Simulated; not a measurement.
# Al, PBE: a self-consistent calculation at fixed positions

Program: an electronic-structure code (development build), plane waves with its own PAW datasets. The cell is a known structure type with other elements put in, then strained and with its atoms displaced. It was generated, and needn't be a real material.

## Input

Lengths are in Å, energies in eV and positions fractional. Keys for the starting density, mixing and convergence are left out.

```yaml
crystal:
  lattice:
    - [-1.643412, 1.675936, 1.369648]
    - [1.652448, -1.68148, 1.387322]
    - [1.654977, 1.693045, -1.376368]
  atoms:
    - { symbol: Al, position: [0.009966, 0.937168, 0.82588] }
kpoints:
  mp_grid: { grid: [8, 8, 7], shift: [0.0, 0.0, 0.5] }
magnetization:
  spin_polarized: false
scf:
  occupations: { method: fermi_dirac }
  lower_state_search: "off"
hamiltonian:
  pseudopotentials: { kind: paw }
  xc: pbe
basis:
  ecutwfc: 420
```

## Result

- Free energy: -537.3904 eV per cell, -537.3904 eV per atom (its zero depends on the PAW datasets)
- Energy extrapolated to zero smearing: -537.3843 eV per cell
- Valence electrons: 3
- k-points at the start of the run: 226
- Spin: not polarised

Electrons near each atom are the smooth valence density's integral over a sphere (radii in Å: Al 1.40). The spheres may overlap, only waves up to 11 Å⁻¹ are summed, and the values aren't ionic charges.

| Atom | Electrons |
|---|---|
| Al 1 | 2.28 |

Long-wave Fourier components of the smooth valence density, as its integral over the cell times exp(-iG·r), in electrons:

| h k l | d, Å | Re | Im |
|---|---|---|---|
| 0 0 1 | 2.368 | 0.02 | 0.04 |
| 1 -1 0 | 2.352 | 0.02 | -0.01 |
| 0 1 -1 | 2.138 | -0.08 | 0.07 |
| 1 0 0 | 2.129 | -0.11 | 0.01 |
| 0 1 0 | 2.125 | -0.10 | -0.04 |
| 1 0 -1 | 2.111 | -0.05 | 0.11 |
| 1 -1 1 | 1.684 | -0.12 | -0.09 |
| 1 -1 -1 | 1.654 | 0.00 | 0.14 |
| 1 1 -1 | 1.379 | -0.06 | 0.05 |
| 0 1 -2 | 1.321 | 0.01 | 0.06 |
| 1 0 1 | 1.321 | -0.03 | -0.05 |
| 1 -2 1 | 1.319 | -0.06 | -0.01 |
| 0 1 1 | 1.312 | 0.00 | -0.06 |
| 2 -1 0 | 1.312 | -0.05 | 0.03 |

This state isn't known to be the ground state.
